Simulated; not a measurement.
# Rh3Cr2As3, a composed functional: a self-consistent calculation at fixed positions

Program: an electronic-structure code (development build), plane waves with its own PAW datasets. The cell is a crystal's, with a point defect. It was generated, and needn't be a real material.

## Input

Lengths are in Å, energies in eV and positions fractional. Keys for the starting density, mixing and convergence are left out.

```yaml
crystal:
  lattice:
    - [6.609486, -0.073875, 0.014051]
    - [-3.368721, 5.555307, -0.127254]
    - [0.008183, -0.080853, 3.6478]
  atoms:
    - { symbol: Rh, position: [0.252721, 0.994297, 0.044342] }
    - { symbol: Rh, position: [0.740735, 0.753547, 0.031811] }
    - { symbol: Rh, position: [0.025515, 0.275819, 0.978453] }
    - { symbol: Cr, position: [0.611592, 0.057458, 0.542444] }
    - { symbol: Cr, position: [0.041584, 0.603809, 0.439847] }
    - { symbol: As, position: [0.017299, 0.014505, 0.494975] }
    - { symbol: As, position: [0.267243, 0.633394, 0.976099] }
    - { symbol: As, position: [0.668085, 0.371638, 0.003994] }
kpoints:
  mp_grid: { grid: [3, 3, 5], shift: [0.0, 0.0, 0.5] }
magnetization:
  spin_polarized: false
scf:
  occupations: { method: fermi_dirac }
  lower_state_search: "off"
hamiltonian:
  pseudopotentials: { kind: paw }
  xc: { exchange: { rpw86: 0.31, rpbe: 0.69 }, correlation: pbe }
basis:
  ecutwfc: 420
```

## Result

- Free energy: -40649.2182 eV per cell, -5081.1523 eV per atom (its zero depends on the PAW datasets)
- Energy extrapolated to zero smearing: -40649.0191 eV per cell
- Valence electrons: 124
- k-points at the start of the run: 23
- Spin: not polarised

Electrons near each atom are the smooth valence density's integral over a sphere (radii in Å: Rh 1.40, Cr 1.40, As 1.40). The spheres may overlap, only waves up to 11 Å⁻¹ are summed, and the values aren't ionic charges.

| Atom | Electrons |
|---|---|
| Rh 1 | 16.53 |
| Rh 2 | 16.40 |
| Rh 3 | 16.87 |
| Cr 4 | 13.06 |
| Cr 5 | 13.62 |
| As 6 | 14.62 |
| As 7 | 15.18 |
| As 8 | 14.36 |

Long-wave Fourier components of the smooth valence density, as its integral over the cell times exp(-iG·r), in electrons:

| h k l | d, Å | Re | Im |
|---|---|---|---|
| 1 -1 0 | 5.726 | -8.47 | -2.41 |
| 1 0 0 | 5.612 | 21.1 | -0.73 |
| 0 1 0 | 5.513 | 9.47 | 2.90 |
| 0 0 1 | 3.645 | 27.3 | -4.29 |
| 2 -1 0 | 3.304 | 13.4 | 21.1 |
| 1 -2 0 | 3.243 | 14.4 | -10.8 |
| 1 1 0 | 3.182 | 3.50 | -4.55 |
| 1 -1 1 | 3.112 | -0.84 | -2.93 |
| 0 1 -1 | 3.104 | -22.1 | -1.34 |
| 1 0 -1 | 3.084 | -6.36 | -1.14 |
| 1 -1 -1 | 3.039 | 14.8 | 1.81 |
| 1 0 1 | 3.030 | -9.22 | -9.19 |
| 0 1 1 | 2.981 | -10.8 | 0.11 |
| 2 -2 0 | 2.863 | 3.71 | -1.27 |

This state isn't known to be the ground state.
